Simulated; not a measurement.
# Sn2LaNi2, HSE06: a self-consistent calculation at fixed positions

Program: an electronic-structure code (development build), plane waves with its own PAW datasets. The cell is a known structure type with other elements put in, at an estimated volume. It was generated, and needn't be a real material.

## Input

Lengths are in Å, energies in eV and positions fractional. Keys for the starting density, mixing and convergence are left out.

```yaml
crystal:
  lattice:
    - [0.0, 4.405274, 0.0]
    - [4.405274, 0.0, 0.0]
    - [2.202637, 2.202637, -5.037867]
  atoms:
    - { symbol: Sn, position: [0.375, 0.375, 0.25] }
    - { symbol: Sn, position: [0.625, 0.625, 0.75] }
    - { symbol: La, position: [0.0, 0.0, 0.0] }
    - { symbol: Ni, position: [0.75, 0.25, 0.5] }
    - { symbol: Ni, position: [0.25, 0.75, 0.5] }
kpoints:
  mp_grid: { grid: [3, 3, 2], shift: [0, 0, 0] }
magnetization:
  spin_polarized: false
scf:
  occupations: { method: fermi_dirac }
hamiltonian:
  pseudopotentials: { kind: paw }
  xc: hse06
basis:
  ecutwfc: 420
```

## Result

The hybrid ran on the mesh above. Its free energy and density were then corrected to a 5×5×4 mesh, by adding the change that a PBE run showed between the two meshes.

- Free energy: -29989.0266 eV per cell, -5997.8053 eV per atom (its zero depends on the PAW datasets)
- Valence electrons: 75
- k-points at the start of the run: 8
- Spin: not polarised

Electrons near each atom are the smooth valence density's integral over a sphere (radii in Å: Sn 1.40, La 1.40, Ni 1.38). The spheres may overlap, only waves up to 11 Å⁻¹ are summed, and the values aren't ionic charges.

| Atom | Electrons |
|---|---|
| Sn 1 | 12.61 |
| Sn 2 | 12.61 |
| La 3 | 8.15 |
| Ni 4 | 17.80 |
| Ni 5 | 17.80 |

Long-wave Fourier components of the smooth valence density, as its integral over the cell times exp(-iG·r), in electrons:

| h k l | d, Å | Re | Im |
|---|---|---|---|
| 0 0 1 | 5.038 | -25.1 | 0.00 |
| 0 1 0 | 4.036 | -8.33 | 0.00 |
| 0 1 1 | 4.036 | -8.33 | 0.00 |
| 1 0 0 | 4.036 | -8.33 | 0.00 |
| 1 0 1 | 4.036 | -8.33 | 0.00 |
| 1 1 1 | 3.115 | -6.92 | 0.00 |
| 1 -1 0 | 3.115 | -6.95 | 0.00 |
| 0 1 2 | 2.671 | 13.5 | 0.00 |
| 0 1 -1 | 2.671 | 13.5 | 0.00 |
| 1 0 2 | 2.671 | 13.5 | 0.00 |
| 1 0 -1 | 2.671 | 13.5 | 0.00 |
| 1 1 0 | 2.649 | 28.7 | 0.00 |
| 1 1 2 | 2.649 | 28.8 | 0.00 |
| 1 -1 1 | 2.649 | 28.7 | 0.00 |

This state isn't known to be the ground state.
